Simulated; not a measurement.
# Br2O2Sc2, r2SCAN: a self-consistent calculation at fixed positions

Program: an electronic-structure code (development build), plane waves with its own PAW datasets. The cell is a known structure type with other elements put in, at an estimated volume, with no exact symmetry. It was generated, and needn't be a real material.

## Input

Lengths are in Å, energies in eV and positions fractional. Keys for the starting density, mixing and convergence are left out.

```yaml
crystal:
  lattice:
    - [3.49640034, 0.00588185, -0.00802656]
    - [0.0065509, 3.86847634, -0.00601546]
    - [-0.01966655, -0.01323442, 8.53494694]
  atoms:
    - { symbol: Br, position: [0.270536, 0.271497, 0.157543] }
    - { symbol: Br, position: [0.733057, 0.736071, 0.83089] }
    - { symbol: O, position: [0.748729, 0.787321, 0.469776] }
    - { symbol: O, position: [0.226698, 0.248669, 0.530351] }
    - { symbol: Sc, position: [0.760537, 0.283661, 0.401498] }
    - { symbol: Sc, position: [0.242211, 0.746006, 0.599987] }
kpoints:
  mp_grid: { grid: [5, 5, 2], shift: [0.5, 0.0, 0.0] }
magnetization:
  spin_polarized: false
scf:
  occupations: { method: fermi_dirac, width: 0.1441 }
  lower_state_search: "off"
hamiltonian:
  pseudopotentials: { kind: paw }
  xc: r2scan
basis:
  ecutwfc: 500
```

## Result

- Free energy: -11016.7219 eV per cell, -1836.1203 eV per atom (its zero depends on the PAW datasets)
- Energy extrapolated to zero smearing: -11016.7219 eV per cell
- Valence electrons: 48
- k-points at the start of the run: 26
- Spin: not polarised

Electrons near each atom are the smooth valence density's integral over a sphere (radii in Å: Br 1.40, O 0.95, Sc 1.40). The spheres may overlap, only waves up to 11 Å⁻¹ are summed, and the values aren't ionic charges.

| Atom | Electrons |
|---|---|
| Br 1 | 6.13 |
| Br 2 | 6.16 |
| O 3 | 5.86 |
| O 4 | 5.86 |
| Sc 5 | 10.11 |
| Sc 6 | 10.10 |

Long-wave Fourier components of the smooth valence density, as the integral over the cell of the density times exp(-iG·r), in electrons:

| h k l | d, Å | Re | Im |
|---|---|---|---|
| 0 0 1 | 8.535 | -21.0 | 0.30 |
| 0 0 2 | 4.267 | 10.6 | -0.40 |
| 0 1 0 | 3.868 | -1.44 | 0.06 |
| 0 1 -1 | 3.527 | 12.4 | -0.86 |
| 0 1 1 | 3.519 | -12.9 | 0.49 |
| 1 0 0 | 3.496 | 0.62 | 0.06 |
| 1 0 -1 | 3.241 | -5.53 | -0.42 |
| 1 0 1 | 3.230 | 2.19 | -0.15 |
| 0 1 -2 | 2.870 | -2.81 | 0.03 |
| 0 1 2 | 2.862 | 4.41 | -1.07 |
| 0 0 3 | 2.845 | -9.15 | -0.61 |
| 1 0 -2 | 2.711 | 19.1 | -0.06 |
| 1 0 2 | 2.699 | -16.9 | -0.25 |
| 1 1 0 | 2.598 | -1.36 | -0.68 |

This state isn't known to be the ground state.
